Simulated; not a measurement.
# Cl12Mo4, BLYP: a self-consistent calculation at fixed positions

Program: an electronic-structure code (development build), plane waves with its own PAW datasets. The cell matches entry 1538556 of the Crystallography Open Database, at 1.038 times its volume per atom.

## Input

Lengths are in Å, energies in eV and positions fractional. Keys for the starting density, mixing and convergence are left out.

```yaml
crystal:
  lattice:
    - [3.09545757, 4.96791833, 0.0]
    - [3.09545757, -4.96791833, 0.0]
    - [0.21036962, 0.0, -12.05197548]
  atoms:
    - { symbol: Cl, position: [0.982, 0.648, 0.613] }
    - { symbol: Cl, position: [0.352, 0.018, 0.887] }
    - { symbol: Cl, position: [0.018, 0.352, 0.387] }
    - { symbol: Cl, position: [0.648, 0.982, 0.113] }
    - { symbol: Mo, position: [0.025, 0.975, 0.75] }
    - { symbol: Mo, position: [0.975, 0.025, 0.25] }
    - { symbol: Cl, position: [0.687, 0.013, 0.637] }
    - { symbol: Cl, position: [0.987, 0.313, 0.863] }
    - { symbol: Cl, position: [0.313, 0.987, 0.363] }
    - { symbol: Cl, position: [0.013, 0.687, 0.137] }
    - { symbol: Mo, position: [0.309, 0.691, 0.75] }
    - { symbol: Mo, position: [0.691, 0.309, 0.25] }
    - { symbol: Cl, position: [0.347, 0.353, 0.637] }
    - { symbol: Cl, position: [0.647, 0.653, 0.863] }
    - { symbol: Cl, position: [0.653, 0.647, 0.363] }
    - { symbol: Cl, position: [0.353, 0.347, 0.137] }
kpoints:
  mp_grid: { grid: [4, 4, 2], shift: [0.5, 0.5, 0.5] }
magnetization:
  spin_polarized: false
scf:
  occupations: { method: fermi_dirac }
  lower_state_search: "off"
hamiltonian:
  pseudopotentials: { kind: paw }
  xc: blyp
basis:
  ecutwfc: 420
```

## Result

- Free energy: -32904.6460 eV per cell, -2056.5404 eV per atom (its zero depends on the PAW datasets)
- Energy extrapolated to zero smearing: -32904.4633 eV per cell
- Valence electrons: 140
- k-points at the start of the run: 10
- Spin: not polarised

Electrons near each atom are the smooth valence density's integral over a sphere (radii in Å: Cl 1.28, Mo 1.40). The spheres may overlap, only waves up to 11 Å⁻¹ are summed, and the values aren't ionic charges.

| Atom | Electrons |
|---|---|
| Cl 1 | 6.23 |
| Cl 2 | 6.23 |
| Cl 3 | 6.23 |
| Cl 4 | 6.23 |
| Mo 5 | 12.42 |
| Mo 6 | 12.42 |
| Cl 7 | 6.23 |
| Cl 8 | 6.23 |
| Cl 9 | 6.23 |
| Cl 10 | 6.23 |
| Mo 11 | 12.42 |
| Mo 12 | 12.42 |
| Cl 13 | 6.23 |
| Cl 14 | 6.23 |
| Cl 15 | 6.23 |
| Cl 16 | 6.23 |

Long-wave Fourier components of the smooth valence density, as the integral over the cell of the density times exp(-iG·r), in electrons:

| h k l | d, Å | Re | Im |
|---|---|---|---|
| 0 0 2 | 6.026 | -50.3 | 0.00 |
| 0 1 0 | 5.254 | 12.0 | 0.00 |
| 1 0 0 | 5.254 | 12.0 | 0.00 |
| 1 -1 0 | 4.968 | 5.35 | 0.00 |
| 0 1 1 | 4.842 | -16.7 | 0.00 |
| 1 0 1 | 4.842 | 16.7 | 0.00 |
| 0 1 -1 | 4.790 | 23.4 | 0.00 |
| 1 0 -1 | 4.790 | -23.4 | 0.00 |
| 1 -1 1 | 4.593 | -10.3 | 0.00 |
| 1 -1 -1 | 4.593 | 10.3 | 0.00 |
| 0 1 2 | 3.989 | -9.38 | 0.00 |
| 1 0 2 | 3.989 | -9.38 | 0.00 |
| 0 1 -2 | 3.931 | -11.8 | 0.00 |
| 1 0 -2 | 3.931 | -11.8 | 0.00 |

This state isn't known to be the ground state.
